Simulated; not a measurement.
# Se2Eu2, PBE: a self-consistent calculation at fixed positions

Program: an electronic-structure code (development build), plane waves with its own PAW datasets. The cell is a slab in vacuum. It was generated, and needn't be a real material.

## Input

Lengths are in Å, energies in eV and positions fractional. Keys for the starting density, mixing and convergence are left out.

```yaml
crystal:
  lattice:
    - [4.310563, 0.0, 0.0]
    - [2.079758, -3.77399, 0.0]
    - [0.0, 0.0, 20.685963]
  atoms:
    - { symbol: Se, position: [0.686951, 0.572804, 0.033868] }
    - { symbol: Se, position: [0.853821, 0.995876, 0.221328] }
    - { symbol: Eu, position: [0.133369, 0.236851, 0.127505] }
    - { symbol: Eu, position: [0.640394, 0.442132, 0.326787] }
kpoints:
  mp_grid: { grid: [5, 5, 1], shift: [0.5, 0.5, 0.0] }
magnetization:
  spin_polarized: false
scf:
  occupations: { method: gaussian, width: 0.101 }
  lower_state_search: "off"
hamiltonian:
  pseudopotentials: { kind: paw }
  xc: pbe
basis:
  ecutwfc: 420
```

## Result

- Free energy: -28460.5657 eV per cell, -7115.1414 eV per atom (its zero depends on the PAW datasets)
- Energy extrapolated to zero smearing: -28460.4450 eV per cell
- Valence electrons: 66
- k-points at the start of the run: 13
- Spin: not polarised

Electrons near each atom are the smooth valence density's integral over a sphere (radii in Å: Se 1.40, Eu 1.40). The spheres may overlap, only waves up to 11 Å⁻¹ are summed, and the values aren't ionic charges.

| Atom | Electrons |
|---|---|
| Se 1 | 14.89 |
| Se 2 | 15.08 |
| Eu 3 | 14.73 |
| Eu 4 | 14.69 |

Long-wave Fourier components of the smooth valence density, as its integral over the cell times exp(-iG·r), in electrons:

| h k l | d, Å | Re | Im |
|---|---|---|---|
| 0 0 1 | 20.686 | 22.3 | -45.7 |
| 0 0 2 | 10.343 | -9.94 | -14.6 |
| 0 0 3 | 6.895 | 8.06 | -4.14 |
| 0 0 4 | 5.171 | 1.56 | -13.1 |
| 0 0 5 | 4.137 | 0.35 | -1.17 |
| 1 0 0 | 3.775 | 3.23 | 21.7 |
| 0 1 0 | 3.774 | -8.37 | -9.71 |
| 1 0 1 | 3.714 | 19.1 | -2.42 |
| 1 0 -1 | 3.714 | -8.52 | 8.52 |
| 0 1 1 | 3.713 | -13.3 | -1.75 |
| 0 1 -1 | 3.713 | 7.17 | 0.51 |
| 1 1 0 | 3.711 | 8.51 | -16.1 |
| 1 1 1 | 3.652 | -12.8 | -23.3 |
| 1 1 -1 | 3.652 | -5.60 | -3.30 |

This state isn't known to be the ground state.
